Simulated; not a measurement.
# NiSi3P4, a composed functional: a self-consistent calculation at fixed positions

Program: an electronic-structure code (development build), plane waves with its own PAW datasets. The cell matches entry 1535789 of the Crystallography Open Database, at 1.046 times its volume per atom.

## Input

Lengths are in Å, energies in eV and positions fractional. Keys for the starting density, mixing and convergence are left out.

```yaml
crystal:
  lattice:
    - [0.0, 5.237818, 0.0]
    - [5.237818, 0.0, 0.0]
    - [2.618909, 2.618909, -5.253248]
  atoms:
    - { symbol: Ni, position: [0.0, 0.0, 0.0] }
    - { symbol: Si, position: [0.5, 0.5, 0.0] }
    - { symbol: P, position: [0.6386, 0.1242, 0.2372] }
    - { symbol: P, position: [0.8758, 0.8758, 0.7628] }
    - { symbol: P, position: [0.1242, 0.6386, 0.2372] }
    - { symbol: P, position: [0.3614, 0.3614, 0.7628] }
    - { symbol: Si, position: [0.25, 0.75, 0.5] }
    - { symbol: Si, position: [0.75, 0.25, 0.5] }
kpoints:
  mp_grid: { grid: [2, 2, 2], shift: [0, 0, 0] }
magnetization:
  spin_polarized: false
scf:
  occupations: { method: gaussian, width: 0.0731 }
hamiltonian:
  pseudopotentials: { kind: paw }
  xc:
    exchange: hjs_pbesol
    correlation: pbesol
    exx: { coeff: 0.155, omega: 0.196 }
basis:
  ecutwfc: 420
```

## Result

The hybrid ran on the mesh above. Its free energy and density were then corrected to a 4×4×4 mesh, by adding the change that a PBEsol run showed between the two meshes.

- Free energy: -10658.2883 eV per cell, -1332.2860 eV per atom (its zero depends on the PAW datasets)
- Valence electrons: 50
- k-points at the start of the run: 4
- Spin: not polarised

Electrons near each atom are the smooth valence density's integral over a sphere (radii in Å: Ni 1.38, Si 1.40, P 1.39). The spheres may overlap, only waves up to 11 Å⁻¹ are summed, and the values aren't ionic charges.

| Atom | Electrons |
|---|---|
| Ni 1 | 18.28 |
| Si 2 | 3.69 |
| P 3 | 4.86 |
| P 4 | 4.86 |
| P 5 | 4.86 |
| P 6 | 4.86 |
| Si 7 | 3.56 |
| Si 8 | 3.56 |

Long-wave Fourier components of the smooth valence density, as its integral over the cell times exp(-iG·r), in electrons:

| h k l | d, Å | Re | Im |
|---|---|---|---|
| 0 0 1 | 5.253 | 15.0 | 0.00 |
| 0 1 0 | 4.688 | 14.1 | 0.00 |
| 0 1 1 | 4.688 | 14.1 | 0.00 |
| 1 0 0 | 4.688 | 14.1 | 0.00 |
| 1 0 1 | 4.688 | 14.1 | 0.00 |
| 1 1 1 | 3.704 | 13.4 | 0.00 |
| 1 -1 0 | 3.704 | 13.4 | 0.00 |
| 1 1 0 | 3.027 | 16.9 | 7.22 |
| 1 1 2 | 3.027 | 16.9 | -7.22 |
| 1 -1 1 | 3.027 | 16.9 | 7.22 |
| 1 -1 -1 | 3.027 | 16.9 | -7.22 |
| 0 1 2 | 2.911 | 12.4 | 0.00 |
| 0 1 -1 | 2.911 | 12.4 | 0.00 |
| 1 0 2 | 2.911 | 12.4 | 0.00 |

This state isn't known to be the ground state.
